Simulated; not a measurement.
# Eu2Co6Ag4, PBE +U: a self-consistent calculation at fixed positions

Program: an electronic-structure code (development build), plane waves with its own PAW datasets. The cell is a known structure type with other elements put in, at an estimated volume. It was generated, and needn't be a real material.

## Input

Lengths are in Å, energies in eV and positions fractional. Keys for the starting density, mixing and convergence are left out.

```yaml
crystal:
  lattice:
    - [5.74820048, 0.0, 3.50018258]
    - [-2.87410024, 4.97808924, 0.0]
    - [5.74820048, 0.0, -3.50018258]
  atoms:
    - { symbol: Eu, position: [0.0, 0.0, 0.0], spin: 7.0 }
    - { symbol: Eu, position: [0.5, 0.0, 0.5], spin: 7.0 }
    - { symbol: Co, position: [0.0, 0.0, 0.5], spin: 3.0 }
    - { symbol: Co, position: [0.5, 0.0, 0.0], spin: 3.0 }
    - { symbol: Co, position: [0.0, 0.5, 0.5], spin: 3.0 }
    - { symbol: Co, position: [0.5, 0.5, 0.0], spin: 3.0 }
    - { symbol: Co, position: [0.25, 0.5, 0.75], spin: 3.0 }
    - { symbol: Co, position: [0.75, 0.5, 0.25], spin: 3.0 }
    - { symbol: Ag, position: [0.16665, 0.6667, 0.16665] }
    - { symbol: Ag, position: [0.66665, 0.6667, 0.66665] }
    - { symbol: Ag, position: [0.3333, 0.3333, 0.3333] }
    - { symbol: Ag, position: [0.8333, 0.3333, 0.8333] }
kpoints:
  mp_grid: { grid: [3, 4, 3], shift: [0.5, 0.5, 0.5] }
magnetization:
  spin_polarized: true
scf:
  occupations: { method: methfessel_paxton, width: 0.0155 }
hamiltonian:
  pseudopotentials: { kind: paw }
  xc: pbe
  hubbard:
    projectors: all-electron-ortho-atomic
    sites: [{ species: Co, l: d, u_eff: 1.71 }]
basis:
  ecutwfc: 420
```

## Result

- Free energy: -78638.8738 eV per cell, -6553.2395 eV per atom (its zero depends on the PAW datasets)
- Energy extrapolated to zero smearing: -78638.8739 eV per cell
- Valence electrons: 212
- k-points at the start of the run: 18 (the crystal's symmetry wasn't imposed)
- Spin: collinear

Electrons near each atom are the smooth valence density's integral over a sphere (radii in Å: Eu 1.40, Co 1.39, Ag 1.40). The spheres may overlap, only waves up to 11 Å⁻¹ are summed, and the values aren't ionic charges. The spin moments are the program's own, from other spheres that don't overlap.

| Atom | Electrons | Spin moment, μB |
|---|---|---|
| Eu 1 | 14.76 | 6.87 |
| Eu 2 | 14.76 | 6.87 |
| Co 3 | 16.65 | -1.81 |
| Co 4 | 16.65 | -1.81 |
| Co 5 | 16.65 | -1.81 |
| Co 6 | 16.65 | -1.81 |
| Co 7 | 16.65 | -1.82 |
| Co 8 | 16.65 | -1.82 |
| Ag 9 | 18.57 | -0.07 |
| Ag 10 | 18.57 | -0.07 |
| Ag 11 | 18.57 | -0.07 |
| Ag 12 | 18.57 | -0.07 |

Long-wave Fourier components of the smooth valence density, as its integral over the cell times exp(-iG·r), in electrons:

| h k l | d, Å | Re | Im |
|---|---|---|---|
| 0 1 0 | 4.978 | -35.8 | 0.00 |
| 1 0 1 | 4.978 | -35.8 | -0.01 |
| 1 -1 1 | 4.978 | -35.8 | -0.01 |
| 1 0 -1 | 3.500 | -3.36 | 0.00 |
| 1 1 1 | 2.874 | 42.7 | 0.02 |
| 1 -2 1 | 2.874 | 42.7 | 0.02 |
| 2 -1 2 | 2.874 | 42.7 | 0.03 |
| 1 1 -1 | 2.863 | 18.9 | 0.00 |
| 1 -1 -1 | 2.863 | 18.9 | 0.00 |
| 2 0 0 | 2.863 | 18.9 | -0.01 |
| 2 -1 0 | 2.863 | 18.9 | -0.01 |
| 0 0 2 | 2.863 | 18.9 | -0.01 |
| 0 1 -2 | 2.863 | 18.9 | 0.01 |
| 0 2 0 | 2.489 | 62.1 | 0.00 |

A later search on this cell and these settings reached a state 1.4 meV per atom lower, so the state above isn't the ground state.
